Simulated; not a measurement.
# La2NiO4, r2SCAN: a self-consistent calculation at fixed positions

Program: an electronic-structure code (development build), plane waves with its own PAW datasets. The cell matches entry 2002186 of the Crystallography Open Database, at 0.993 times its volume per atom.

## Input

Lengths are in Å, energies in eV and positions fractional. Keys for the starting density, mixing and convergence are left out.

```yaml
crystal:
  lattice:
    - [-1.93311911, 1.93311911, 6.32552881]
    - [1.93311911, -1.93311911, 6.32552881]
    - [1.93311911, 1.93311911, -6.32552881]
  atoms:
    - { symbol: La, position: [0.3625, 0.3625, 0.0] }
    - { symbol: La, position: [0.6375, 0.6375, 0.0] }
    - { symbol: Ni, position: [0.0, 0.0, 0.0] }
    - { symbol: O, position: [0.5, 0.0, 0.5] }
    - { symbol: O, position: [0.0, 0.5, 0.5] }
    - { symbol: O, position: [0.1797, 0.1797, 0.0] }
    - { symbol: O, position: [0.8203, 0.8203, 0.0] }
kpoints:
  mp_grid: { grid: [5, 5, 7], shift: [0.0, 0.0, 0.5] }
magnetization:
  spin_polarized: false
scf:
  occupations: { method: fermi_dirac, width: 0.0144 }
  lower_state_search: "off"
hamiltonian:
  pseudopotentials: { kind: paw }
  xc: r2scan
basis:
  ecutwfc: 500
```

## Result

- Free energy: -20658.4742 eV per cell, -2951.2106 eV per atom (its zero depends on the PAW datasets)
- Energy extrapolated to zero smearing: -20658.4734 eV per cell
- Valence electrons: 64
- k-points at the start of the run: 54
- Spin: not polarised

Electrons near each atom are the smooth valence density's integral over a sphere (radii in Å: La 1.40, Ni 1.38, O 0.95). The spheres may overlap, only waves up to 11 Å⁻¹ are summed, and the values aren't ionic charges.

| Atom | Electrons |
|---|---|
| La 1 | 8.19 |
| La 2 | 8.19 |
| Ni 3 | 18.26 |
| O 4 | 5.76 |
| O 5 | 5.76 |
| O 6 | 5.66 |
| O 7 | 5.66 |

Long-wave Fourier components of the smooth valence density, as its integral over the cell times exp(-iG·r), in electrons:

| h k l | d, Å | Re | Im |
|---|---|---|---|
| 1 1 -1 | 6.325 | 18.2 | 0.00 |
| 0 1 -1 | 3.697 | 12.0 | 0.00 |
| 0 1 0 | 3.697 | 12.0 | 0.00 |
| 1 0 0 | 3.697 | 12.0 | 0.00 |
| 1 0 -1 | 3.697 | 12.0 | 0.00 |
| 2 2 -2 | 3.163 | 13.1 | 0.00 |
| 1 2 -2 | 2.850 | 10.9 | 0.00 |
| 1 2 -1 | 2.850 | 10.9 | 0.00 |
| 2 1 -1 | 2.850 | 10.9 | 0.00 |
| 2 1 -2 | 2.850 | 10.9 | 0.00 |
| 0 0 1 | 2.734 | 19.9 | 0.00 |
| 1 -1 0 | 2.734 | 19.9 | 0.00 |
| 0 2 -1 | 2.510 | -1.55 | 0.00 |
| 1 1 0 | 2.510 | -1.55 | 0.00 |

This state isn't known to be the ground state.
